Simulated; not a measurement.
# Cr2S2, a composed functional: a self-consistent calculation at fixed positions

Program: an electronic-structure code (development build), plane waves with its own PAW datasets. The cell is a known structure type with other elements put in, then strained and with its atoms displaced. It was generated, and needn't be a real material.

## Input

Lengths are in Å, energies in eV and positions fractional. Keys for the starting density, mixing and convergence are left out.

```yaml
crystal:
  lattice:
    - [3.482994, 0.002302, 0.004353]
    - [-1.739503, 3.01465, 0.001098]
    - [0.007111, 0.006177, 5.6988]
  atoms:
    - { symbol: Cr, position: [0.980452, 0.98998, 0.000627] }
    - { symbol: Cr, position: [0.008815, 0.998525, 0.492579] }
    - { symbol: S, position: [0.329837, 0.6768, 0.241248] }
    - { symbol: S, position: [0.65975, 0.332837, 0.754475] }
kpoints:
  mp_grid: { grid: [6, 6, 3], shift: [0.5, 0.0, 0.0] }
magnetization:
  spin_polarized: false
scf:
  occupations: { method: fermi_dirac }
  lower_state_search: "off"
hamiltonian:
  pseudopotentials: { kind: paw }
  xc:
    exchange: { pbe: { weight: 1.0, kappa: 1.284, mu: 0.1199 } }
    correlation: { pbe: { weight: 1.0, beta: 0.0443 } }
basis:
  ecutwfc: 420
```

## Result

- Free energy: -8470.3481 eV per cell, -2117.5870 eV per atom (its zero depends on the PAW datasets)
- Energy extrapolated to zero smearing: -8470.2184 eV per cell
- Valence electrons: 40
- k-points at the start of the run: 54
- Spin: not polarised

Electrons near each atom are the smooth valence density's integral over a sphere (radii in Å: Cr 1.40, S 1.32). The spheres may overlap, only waves up to 11 Å⁻¹ are summed, and the values aren't ionic charges.

| Atom | Electrons |
|---|---|
| Cr 1 | 13.49 |
| Cr 2 | 13.36 |
| S 3 | 5.52 |
| S 4 | 5.48 |

Long-wave Fourier components of the smooth valence density, as the integral over the cell of the density times exp(-iG·r), in electrons:

| h k l | d, Å | Re | Im |
|---|---|---|---|
| 0 0 1 | 5.699 | 0.41 | -0.62 |
| 1 0 0 | 3.018 | 16.1 | 0.55 |
| 0 1 0 | 3.016 | 16.3 | 0.77 |
| 1 -1 0 | 3.014 | 16.0 | -0.23 |
| 0 0 2 | 2.849 | 13.3 | 0.65 |
| 1 0 1 | 2.671 | -3.64 | 0.95 |
| 0 1 1 | 2.668 | 3.51 | -0.04 |
| 1 -1 1 | 2.666 | 3.35 | 0.90 |
| 1 -1 -1 | 2.663 | -3.49 | 1.35 |
| 1 0 -1 | 2.663 | 3.37 | 2.07 |
| 0 1 -1 | 2.663 | -3.65 | 1.08 |
| 1 0 2 | 2.075 | 14.5 | 1.11 |
| 0 1 2 | 2.073 | 14.7 | 1.08 |
| 1 -1 2 | 2.072 | 14.8 | 0.64 |

This state isn't known to be the ground state. Spin polarisation was switched off, and a magnetic state may lie much lower.
